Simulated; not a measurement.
# ZnZr, a composed functional: a self-consistent calculation at fixed positions

Program: an electronic-structure code (development build), plane waves with its own PAW datasets. The cell is a known structure type with other elements put in, then strained and with its atoms displaced. It was generated, and needn't be a real material.

## Input

Lengths are in Å, energies in eV and positions fractional. Keys for the starting density, mixing and convergence are left out.

```yaml
crystal:
  lattice:
    - [2.880535, -0.001275, 0.000845]
    - [-0.001275, 2.884193, -0.000798]
    - [0.00112, -0.001057, 3.815131]
  atoms:
    - { symbol: Zn, position: [0.022496, 0.983404, 0.960658] }
    - { symbol: Zr, position: [0.509694, 0.486304, 0.520239] }
kpoints:
  mp_grid: { grid: [4, 4, 3], shift: [0, 0, 0] }
magnetization:
  spin_polarized: false
scf:
  occupations: { method: fermi_dirac }
hamiltonian:
  pseudopotentials: { kind: paw }
  xc: { exchange: pbe, correlation: pbe, exx: { coeff: 0.363 } }
basis:
  ecutwfc: 420
```

## Result

The hybrid ran on the mesh above. Its free energy and density were then corrected to a 6×6×5 mesh, by adding the change that a PBE run showed between the two meshes.

- Free energy: -7505.5189 eV per cell, -3752.7594 eV per atom (its zero depends on the PAW datasets)
- Valence electrons: 24
- k-points at the start of the run: 26
- Spin: not polarised

Electrons near each atom are the smooth valence density's integral over a sphere (radii in Å: Zn 1.40, Zr 1.40). The spheres may overlap, only waves up to 11 Å⁻¹ are summed, and the values aren't ionic charges.

| Atom | Electrons |
|---|---|
| Zn 1 | 11.75 |
| Zr 2 | 10.29 |

Long-wave Fourier components of the smooth valence density, as its integral over the cell times exp(-iG·r), in electrons:

| h k l | d, Å | Re | Im |
|---|---|---|---|
| 0 0 1 | 3.815 | 1.71 | 3.36 |
| 0 1 0 | 2.884 | 2.74 | 0.39 |
| 1 0 0 | 2.881 | 2.67 | -0.84 |
| 0 1 -1 | 2.301 | 11.0 | -0.20 |
| 0 1 1 | 2.300 | 10.7 | 2.32 |
| 1 0 1 | 2.300 | 11.0 | 0.03 |
| 1 0 -1 | 2.298 | 10.6 | -2.46 |
| 1 -1 0 | 2.039 | 9.47 | -2.05 |
| 1 1 0 | 2.037 | 9.69 | -0.16 |
| 0 0 2 | 1.908 | 8.25 | 2.10 |
| 1 -1 1 | 1.799 | 3.38 | 0.66 |
| 1 -1 -1 | 1.798 | 2.61 | -2.66 |
| 1 1 1 | 1.797 | 3.18 | 1.43 |
| 1 1 -1 | 1.797 | 3.09 | -1.97 |

This state isn't known to be the ground state.
